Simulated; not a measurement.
# La6Sn2C4, a composed functional: a self-consistent calculation at fixed positions

Program: an electronic-structure code (development build), plane waves with its own PAW datasets. The cell is a known structure type with other elements put in, then strained and with its atoms displaced. It was generated, and needn't be a real material.

## Input

Lengths are in Å, energies in eV and positions fractional. Keys for the starting density, mixing and convergence are left out.

```yaml
crystal:
  lattice:
    - [1.899447, 3.314604, -0.031503]
    - [-1.862774, 3.293431, -0.044131]
    - [0.078205, -0.27042, 23.197187]
  atoms:
    - { symbol: La, position: [0.388934, 0.352262, 0.117151] }
    - { symbol: La, position: [0.67554, 0.670673, 0.630072] }
    - { symbol: La, position: [0.281448, 0.339503, 0.355336] }
    - { symbol: La, position: [0.703799, 0.636031, 0.87963] }
    - { symbol: La, position: [0.964885, 0.032385, 0.496959] }
    - { symbol: La, position: [0.997315, 0.036522, 0.992866] }
    - { symbol: Sn, position: [0.024858, 0.023465, 0.756658] }
    - { symbol: Sn, position: [0.101046, 0.817535, 0.258279] }
    - { symbol: C, position: [0.677919, 0.667546, 0.067984] }
    - { symbol: C, position: [0.376208, 0.3628, 0.564069] }
    - { symbol: C, position: [0.763451, 0.602163, 0.433662] }
    - { symbol: C, position: [0.278442, 0.37842, 0.928031] }
kpoints:
  mp_grid: { grid: [6, 6, 1], shift: [0.5, 0.0, 0.0] }
magnetization:
  spin_polarized: false
scf:
  occupations: { method: fermi_dirac }
  lower_state_search: "off"
hamiltonian:
  pseudopotentials: { kind: paw }
  xc: { exchange: r2scan, correlation: pbesol }
basis:
  ecutwfc: 500
```

## Result

- Free energy: -50755.3002 eV per cell, -4229.6084 eV per atom (its zero depends on the PAW datasets)
- Energy extrapolated to zero smearing: -50755.1649 eV per cell
- Valence electrons: 110
- k-points at the start of the run: 18
- Spin: not polarised

Electrons near each atom are the smooth valence density's integral over a sphere (radii in Å: La 1.40, Sn 1.40, C 1.06). The spheres may overlap, only waves up to 11 Å⁻¹ are summed, and the values aren't ionic charges.

| Atom | Electrons |
|---|---|
| La 1 | 8.40 |
| La 2 | 8.25 |
| La 3 | 8.34 |
| La 4 | 8.49 |
| La 5 | 8.35 |
| La 6 | 8.34 |
| Sn 7 | 12.12 |
| Sn 8 | 12.27 |
| C 9 | 3.75 |
| C 10 | 3.62 |
| C 11 | 3.57 |
| C 12 | 3.87 |

Long-wave Fourier components of the smooth valence density, as its integral over the cell times exp(-iG·r), in electrons:

| h k l | d, Å | Re | Im |
|---|---|---|---|
| 0 0 1 | 23.192 | 1.57 | -0.16 |
| 0 0 2 | 11.596 | 2.42 | 3.78 |
| 0 0 3 | 7.731 | 3.73 | 2.46 |
| 0 0 4 | 5.798 | 6.46 | -5.99 |
| 0 0 5 | 4.638 | -7.91 | 1.47 |
| 0 0 6 | 3.865 | -15.9 | 8.21 |
| 0 0 7 | 3.313 | -3.93 | -2.14 |
| 1 1 0 | 3.303 | 11.5 | 1.62 |
| 1 0 0 | 3.285 | 13.8 | -3.99 |
| 1 1 -1 | 3.281 | -13.5 | -1.58 |
| 1 1 1 | 3.260 | 14.7 | -0.15 |
| 1 0 -1 | 3.255 | 9.75 | -2.48 |
| 0 1 0 | 3.253 | 3.45 | 4.73 |
| 1 0 1 | 3.250 | -12.7 | 1.13 |

This state isn't known to be the ground state.
